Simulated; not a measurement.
# Y4Bi2Si3BC2, PBE with spin-orbit coupling: a self-consistent calculation at fixed positions

Program: an electronic-structure code (development build), plane waves with its own PAW datasets. The cell is a crystal's, with a point defect. It was generated, and needn't be a real material.

## Input

Lengths are in Å, energies in eV and positions fractional. Keys for the starting density, mixing and convergence are left out.

```yaml
crystal:
  lattice:
    - [7.082031, -0.086574, 0.242921]
    - [-0.086574, 6.918598, 0.00224]
    - [0.146616, 0.001352, 4.306654]
  atoms:
    - { symbol: "Y", position: [0.175826, 0.676045, 0.510052] }
    - { symbol: "Y", position: [0.334257, 0.213412, 0.44998] }
    - { symbol: "Y", position: [0.824275, 0.351668, 0.500027] }
    - { symbol: "Y", position: [0.70875, 0.8071, 0.517253] }
    - { symbol: Bi, position: [0.979695, 0.979136, 0.968188] }
    - { symbol: Bi, position: [0.52078, 0.483371, 0.028918] }
    - { symbol: Si, position: [0.616703, 0.1403, 0.950438] }
    - { symbol: B, position: [0.860794, 0.602175, 0.030668] }
    - { symbol: Si, position: [0.367999, 0.876193, 0.991961] }
    - { symbol: Si, position: [0.123161, 0.35071, 0.997469] }
    - { symbol: C, position: [0.994588, 0.99118, 0.5343] }
    - { symbol: C, position: [0.505297, 0.48138, 0.51691] }
kpoints:
  mp_grid: { grid: [3, 3, 4], shift: [0.5, 0.0, 0.0] }
magnetization:
  noncollinear: true
  spin_orbit: true
scf:
  occupations: { method: fermi_dirac }
hamiltonian:
  pseudopotentials: { kind: paw_fr }
  xc: pbe
total_charge: -1
basis:
  ecutwfc: 420
```

## Result

- Free energy: -42820.8947 eV per cell, -3568.4079 eV per atom (its zero depends on the PAW datasets)
- Energy extrapolated to zero smearing: -42820.8193 eV per cell
- Valence electrons: 98
- k-points at the start of the run: 19
- Spin: spinor wavefunctions, with every site's spin moment under 0.01 μB

Electrons near each atom are the smooth valence density's integral over a sphere (radii in Å: Y 1.40, Bi 1.40, Si 1.40, B 1.15, C 1.06). The spheres may overlap, only waves up to 11 Å⁻¹ are summed, and the values aren't ionic charges.

| Atom | Electrons |
|---|---|
| Y 1 | 9.02 |
| Y 2 | 9.26 |
| Y 3 | 9.13 |
| Y 4 | 9.08 |
| Bi 5 | 13.43 |
| Bi 6 | 13.38 |
| Si 7 | 3.61 |
| B 8 | 2.55 |
| Si 9 | 3.40 |
| Si 10 | 3.46 |
| C 11 | 4.01 |
| C 12 | 3.97 |

Long-wave Fourier components of the smooth valence density, as its integral over the cell times exp(-iG·r), in electrons:

| h k l | d, Å | Re | Im |
|---|---|---|---|
| 1 0 0 | 7.068 | 0.74 | 4.12 |
| 0 1 0 | 6.917 | -4.06 | -0.65 |
| 1 -1 0 | 5.006 | 21.1 | -5.91 |
| 1 1 0 | 4.883 | 17.4 | 4.66 |
| 0 0 1 | 4.299 | -6.12 | 0.56 |
| 1 0 1 | 3.790 | -3.31 | 5.56 |
| 0 1 1 | 3.654 | 0.04 | 3.57 |
| 0 1 -1 | 3.648 | 5.73 | -4.64 |
| 1 0 -1 | 3.567 | 1.09 | -2.85 |
| 2 0 0 | 3.534 | 7.25 | 2.53 |
| 0 2 0 | 3.458 | 7.19 | 7.38 |
| 1 -1 1 | 3.340 | 9.45 | -1.16 |
| 1 1 1 | 3.307 | 12.8 | 1.78 |
| 1 -1 -1 | 3.188 | 13.6 | 0.11 |

This state isn't known to be the ground state.
